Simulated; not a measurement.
# Na2N2O6, PBE0: a self-consistent calculation at fixed positions

Program: an electronic-structure code (development build), plane waves with its own PAW datasets. The cell is strained, with displaced atoms. It was generated, and needn't be a real material.

## Input

Lengths are in Å, energies in eV and positions fractional. Keys for the starting density, mixing and convergence are left out.

```yaml
crystal:
  lattice:
    - [2.489915, 4.24539, 0.060032]
    - [-2.452132, 4.223576, 0.015454]
    - [-2.41459, 1.4496, 5.503775]
  atoms:
    - { symbol: Na, position: [0.001636, 0.971374, 0.991627] }
    - { symbol: Na, position: [0.499472, 0.99176, 0.50907] }
    - { symbol: "N", position: [0.237983, 0.497492, 0.748745] }
    - { symbol: "N", position: [0.750404, 0.480682, 0.260674] }
    - { symbol: O, position: [0.52427, 0.259034, 0.747099] }
    - { symbol: O, position: [0.268029, 0.723878, 0.75498] }
    - { symbol: O, position: [0.016401, 0.497356, 0.753518] }
    - { symbol: O, position: [0.536557, 0.697675, 0.278313] }
    - { symbol: O, position: [0.749891, 0.255032, 0.270383] }
    - { symbol: O, position: [0.035668, 0.451804, 0.260328] }
kpoints:
  mp_grid: { grid: [3, 3, 2], shift: [0, 0, 0] }
magnetization:
  spin_polarized: false
scf:
  occupations: { method: fermi_dirac }
hamiltonian:
  pseudopotentials: { kind: paw }
  xc: pbe0
basis:
  ecutwfc: 420
```

## Result

The hybrid ran on the mesh above. Its free energy and density were then corrected to a 4×5×3 mesh, by adding the change that a PBE run showed between the two meshes.

- Free energy: -7135.4772 eV per cell, -713.5477 eV per atom (its zero depends on the PAW datasets)
- Valence electrons: 64
- k-points at the start of the run: 10
- Spin: not polarised

Electrons near each atom are the smooth valence density's integral over a sphere (radii in Å: Na 1.40, N 1.02, O 0.95). The spheres may overlap, only waves up to 11 Å⁻¹ are summed, and the values aren't ionic charges.

| Atom | Electrons |
|---|---|
| Na 1 | 8.40 |
| Na 2 | 8.48 |
| N 3 | 7.46 |
| N 4 | 7.89 |
| O 5 | 5.94 |
| O 6 | 6.20 |
| O 7 | 6.42 |
| O 8 | 6.40 |
| O 9 | 6.50 |
| O 10 | 5.92 |

Long-wave Fourier components of the smooth valence density, as its integral over the cell times exp(-iG·r), in electrons:

| h k l | d, Å | Re | Im |
|---|---|---|---|
| 0 0 1 | 5.512 | -2.19 | 0.97 |
| 1 0 0 | 4.172 | -0.32 | 0.18 |
| 0 1 1 | 4.111 | -1.49 | 2.43 |
| 1 1 0 | 4.084 | 1.58 | 0.98 |
| 1 1 1 | 3.796 | -3.83 | 2.72 |
| 0 1 0 | 3.791 | -5.01 | -0.73 |
| 1 0 -1 | 3.766 | -1.15 | -0.59 |
| 1 0 1 | 3.012 | 28.4 | -1.50 |
| 0 1 2 | 2.954 | 29.0 | 1.98 |
| 1 1 -1 | 2.932 | 28.0 | 2.47 |
| 0 0 2 | 2.756 | -17.6 | 3.67 |
| 1 1 2 | 2.629 | 0.48 | 2.56 |
| 0 1 -1 | 2.619 | 2.19 | -0.06 |
| 1 0 -2 | 2.587 | 1.34 | -0.96 |

This state isn't known to be the ground state.
